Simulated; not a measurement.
# Ta2V6, PBE: a self-consistent calculation at fixed positions

Program: an electronic-structure code (development build), plane waves with its own PAW datasets. The cell is a known structure type with other elements put in, at an estimated volume. It was generated, and needn't be a real material.

## Input

Lengths are in Å, energies in eV and positions fractional. Keys for the starting density, mixing and convergence are left out.

```yaml
crystal:
  lattice:
    - [1.75885424, 5.27656273, -4.03294745]
    - [3.51770849, 0.0, 0.0]
    - [-1.75885424, 1.75885424, 4.03294745]
  atoms:
    - { symbol: Ta, position: [0.0, 0.0, 0.0] }
    - { symbol: Ta, position: [0.5, 0.0, 0.5] }
    - { symbol: V, position: [0.125, 0.25, 0.625] }
    - { symbol: V, position: [0.625, 0.25, 0.125] }
    - { symbol: V, position: [0.375, 0.75, 0.875] }
    - { symbol: V, position: [0.875, 0.75, 0.375] }
    - { symbol: V, position: [0.25, 0.5, 0.25] }
    - { symbol: V, position: [0.75, 0.5, 0.75] }
kpoints:
  mp_grid: { grid: [3, 6, 4], shift: [0.5, 0.5, 0.5] }
magnetization:
  spin_polarized: false
scf:
  occupations: { method: gaussian, width: 0.0281 }
hamiltonian:
  pseudopotentials: { kind: paw }
  xc: pbe
basis:
  ecutwfc: 420
```

## Result

- Free energy: -37334.7694 eV per cell, -4666.8462 eV per atom (its zero depends on the PAW datasets)
- Energy extrapolated to zero smearing: -37334.7666 eV per cell
- Valence electrons: 104
- k-points at the start of the run: 36
- Spin: not polarised

Electrons near each atom are the smooth valence density's integral over a sphere (radii in Å: Ta 1.40, V 1.40). The spheres may overlap, only waves up to 11 Å⁻¹ are summed, and the values aren't ionic charges.

| Atom | Electrons |
|---|---|
| Ta 1 | 11.97 |
| Ta 2 | 11.97 |
| V 3 | 12.93 |
| V 4 | 12.93 |
| V 5 | 12.93 |
| V 6 | 12.93 |
| V 7 | 13.06 |
| V 8 | 13.06 |

Long-wave Fourier components of the smooth valence density, as its integral over the cell times exp(-iG·r), in electrons:

| h k l | d, Å | Re | Im |
|---|---|---|---|
| 1 0 -1 | 4.033 | -2.44 | 0.00 |
| 0 1 0 | 3.224 | -3.28 | 0.00 |
| 1 1 -1 | 3.224 | -3.28 | 0.00 |
| 2 0 0 | 3.224 | -3.28 | 0.00 |
| 1 0 1 | 3.224 | -3.28 | 0.00 |
| 1 -1 1 | 2.487 | -4.04 | 0.00 |
| 2 1 0 | 2.487 | -4.05 | 0.00 |
| 2 1 -2 | 2.136 | -4.37 | 0.00 |
| 1 -1 -1 | 2.136 | -4.37 | 0.00 |
| 3 0 -1 | 2.136 | -4.37 | 0.00 |
| 0 0 2 | 2.136 | -4.37 | 0.00 |
| 2 -1 0 | 2.117 | 44.1 | 0.00 |
| 3 1 -1 | 2.117 | 44.1 | 0.00 |
| 0 1 -2 | 2.117 | 44.1 | 0.00 |

This state isn't known to be the ground state.
